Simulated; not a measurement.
# Se6Al4, revPBE: a self-consistent calculation at fixed positions

Program: an electronic-structure code (development build), plane waves with its own PAW datasets. The cell matches entry 2310488 of the Crystallography Open Database, at 1.019 times its volume per atom.

## Input

Lengths are in Å, energies in eV and positions fractional. Keys for the starting density, mixing and convergence are left out.

```yaml
crystal:
  lattice:
    - [5.8775238, 3.38662116, 0.0]
    - [5.8775238, -3.38662116, 0.0]
    - [3.80531422, 0.0, -6.30815306]
  atoms:
    - { symbol: Se, position: [0.75, 0.5834, 0.0] }
    - { symbol: Se, position: [0.5834, 0.75, 0.5] }
    - { symbol: Se, position: [0.0833, 0.9167, 0.0] }
    - { symbol: Se, position: [0.9167, 0.0833, 0.5] }
    - { symbol: Se, position: [0.4166, 0.25, 0.0] }
    - { symbol: Se, position: [0.25, 0.4166, 0.5] }
    - { symbol: Al, position: [0.4583, 0.6249, 0.875] }
    - { symbol: Al, position: [0.6249, 0.4583, 0.375] }
    - { symbol: Al, position: [0.125, 0.2916, 0.875] }
    - { symbol: Al, position: [0.2916, 0.125, 0.375] }
kpoints:
  mp_grid: { grid: [3, 3, 3], shift: [0.0, 0.0, 0.0] }
magnetization:
  spin_polarized: false
scf:
  occupations: { method: fermi_dirac, width: 0.0132 }
  lower_state_search: "off"
hamiltonian:
  pseudopotentials: { kind: paw }
  xc: revpbe
basis:
  ecutwfc: 420
```

## Result

- Free energy: -35006.7238 eV per cell, -3500.6724 eV per atom (its zero depends on the PAW datasets)
- Energy extrapolated to zero smearing: -35006.7238 eV per cell
- Valence electrons: 108
- k-points at the start of the run: 10
- Spin: not polarised

Electrons near each atom are the smooth valence density's integral over a sphere (radii in Å: Se 1.40, Al 1.40). The spheres may overlap, only waves up to 11 Å⁻¹ are summed, and the values aren't ionic charges.

| Atom | Electrons |
|---|---|
| Se 1 | 15.22 |
| Se 2 | 15.22 |
| Se 3 | 15.07 |
| Se 4 | 15.07 |
| Se 5 | 15.22 |
| Se 6 | 15.22 |
| Al 7 | 2.29 |
| Al 8 | 2.29 |
| Al 9 | 2.28 |
| Al 10 | 2.28 |

Long-wave Fourier components of the smooth valence density, as its integral over the cell times exp(-iG·r), in electrons:

| h k l | d, Å | Re | Im |
|---|---|---|---|
| 0 1 0 | 5.619 | -1.84 | -2.16 |
| 1 0 0 | 5.619 | -1.84 | -2.16 |
| 1 1 0 | 5.033 | 0.30 | -3.10 |
| 0 1 1 | 4.967 | -1.48 | 0.21 |
| 1 0 1 | 4.967 | 1.48 | -0.21 |
| 0 1 -1 | 3.699 | 0.04 | 0.86 |
| 1 0 -1 | 3.699 | -0.04 | -0.86 |
| 1 1 2 | 3.653 | 1.63 | -0.02 |
| 1 2 1 | 3.391 | 0.02 | 36.8 |
| 2 1 1 | 3.391 | -0.02 | -36.8 |
| 1 -1 0 | 3.387 | 36.7 | 0.00 |
| 0 1 2 | 3.168 | 0.46 | -0.58 |
| 1 0 2 | 3.168 | 0.46 | -0.58 |
| 0 0 2 | 3.154 | 67.8 | 2.31 |

This state isn't known to be the ground state.
